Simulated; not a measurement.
# Cs2Te2Pt10S4, PBE: a self-consistent calculation at fixed positions

Program: an electronic-structure code (development build), plane waves with its own PAW datasets. The cell is a slab in vacuum. It was generated, and needn't be a real material.

## Input

Lengths are in Å, energies in eV and positions fractional. Keys for the starting density, mixing and convergence are left out.

```yaml
crystal:
  lattice:
    - [11.049519, 0.0, 0.0]
    - [-0.130784, 4.073131, 0.0]
    - [0.0, 0.0, 16.776436]
  atoms:
    - { symbol: Cs, position: [0.505168, 0.484873, 0.186403] }
    - { symbol: Cs, position: [0.526148, 0.471373, 0.433506] }
    - { symbol: Te, position: [0.006469, 0.478037, 0.185468] }
    - { symbol: Te, position: [0.023196, 0.453315, 0.438948] }
    - { symbol: Pt, position: [0.008124, 0.984719, 0.06322] }
    - { symbol: Pt, position: [0.008787, 0.976345, 0.314582] }
    - { symbol: Pt, position: [0.198634, 0.977174, 0.188214] }
    - { symbol: Pt, position: [0.215505, 0.952391, 0.433079] }
    - { symbol: Pt, position: [0.198626, 0.520411, 0.064187] }
    - { symbol: Pt, position: [0.212239, 0.463421, 0.315977] }
    - { symbol: Pt, position: [0.811686, 0.970481, 0.180411] }
    - { symbol: Pt, position: [0.826948, 0.96476, 0.440659] }
    - { symbol: Pt, position: [0.801157, 0.48694, 0.061168] }
    - { symbol: Pt, position: [0.816655, 0.466031, 0.307379] }
    - { symbol: S, position: [0.317157, 0.01488, 0.064848] }
    - { symbol: S, position: [0.335278, 0.946126, 0.304782] }
    - { symbol: S, position: [0.680904, 0.989308, 0.068226] }
    - { symbol: S, position: [0.69805, 0.953677, 0.312482] }
kpoints:
  mp_grid: { grid: [2, 5, 1], shift: [0.0, 0.0, 0.0] }
magnetization:
  spin_polarized: false
scf:
  occupations: { method: fermi_dirac }
  lower_state_search: "off"
hamiltonian:
  pseudopotentials: { kind: paw }
  xc: pbe
basis:
  ecutwfc: 420
```

## Result

- Free energy: -154138.4786 eV per cell, -8563.2488 eV per atom (its zero depends on the PAW datasets)
- Energy extrapolated to zero smearing: -154138.2001 eV per cell
- Valence electrons: 254
- k-points at the start of the run: 6
- Spin: not polarised

Electrons near each atom are the smooth valence density's integral over a sphere (radii in Å: Cs 1.40, Te 1.40, Pt 1.40, S 1.32). The spheres may overlap, only waves up to 11 Å⁻¹ are summed, and the values aren't ionic charges.

| Atom | Electrons |
|---|---|
| Cs 1 | 6.71 |
| Cs 2 | 6.69 |
| Te 3 | 13.94 |
| Te 4 | 13.93 |
| Pt 5 | 16.73 |
| Pt 6 | 16.84 |
| Pt 7 | 16.92 |
| Pt 8 | 16.79 |
| Pt 9 | 16.86 |
| Pt 10 | 16.93 |
| Pt 11 | 16.93 |
| Pt 12 | 16.74 |
| Pt 13 | 16.81 |
| Pt 14 | 16.92 |
| S 15 | 5.31 |
| S 16 | 5.41 |
| S 17 | 5.34 |
| S 18 | 5.38 |

Long-wave Fourier components of the smooth valence density, as its integral over the cell times exp(-iG·r), in electrons:

| h k l | d, Å | Re | Im |
|---|---|---|---|
| 0 0 1 | 16.776 | 3.88 | -163 |
| 1 0 0 | 11.044 | 85.2 | -5.58 |
| 1 0 1 | 9.225 | -1.78 | -51.4 |
| 1 0 -1 | 9.225 | 6.58 | 57.0 |
| 0 0 2 | 8.388 | 0.29 | -1.72 |
| 1 0 2 | 6.680 | 5.32 | -0.19 |
| 1 0 -2 | 6.680 | -2.82 | 1.44 |
| 0 0 3 | 5.592 | 5.09 | -59.7 |
| 2 0 0 | 5.522 | -38.1 | 2.75 |
| 2 0 1 | 5.245 | -3.87 | 22.0 |
| 2 0 -1 | 5.245 | -9.02 | -26.8 |
| 1 0 3 | 4.989 | 0.83 | -23.8 |
| 1 0 -3 | 4.989 | 6.13 | 18.7 |
| 2 0 2 | 4.612 | -2.46 | -1.67 |

This state isn't known to be the ground state.
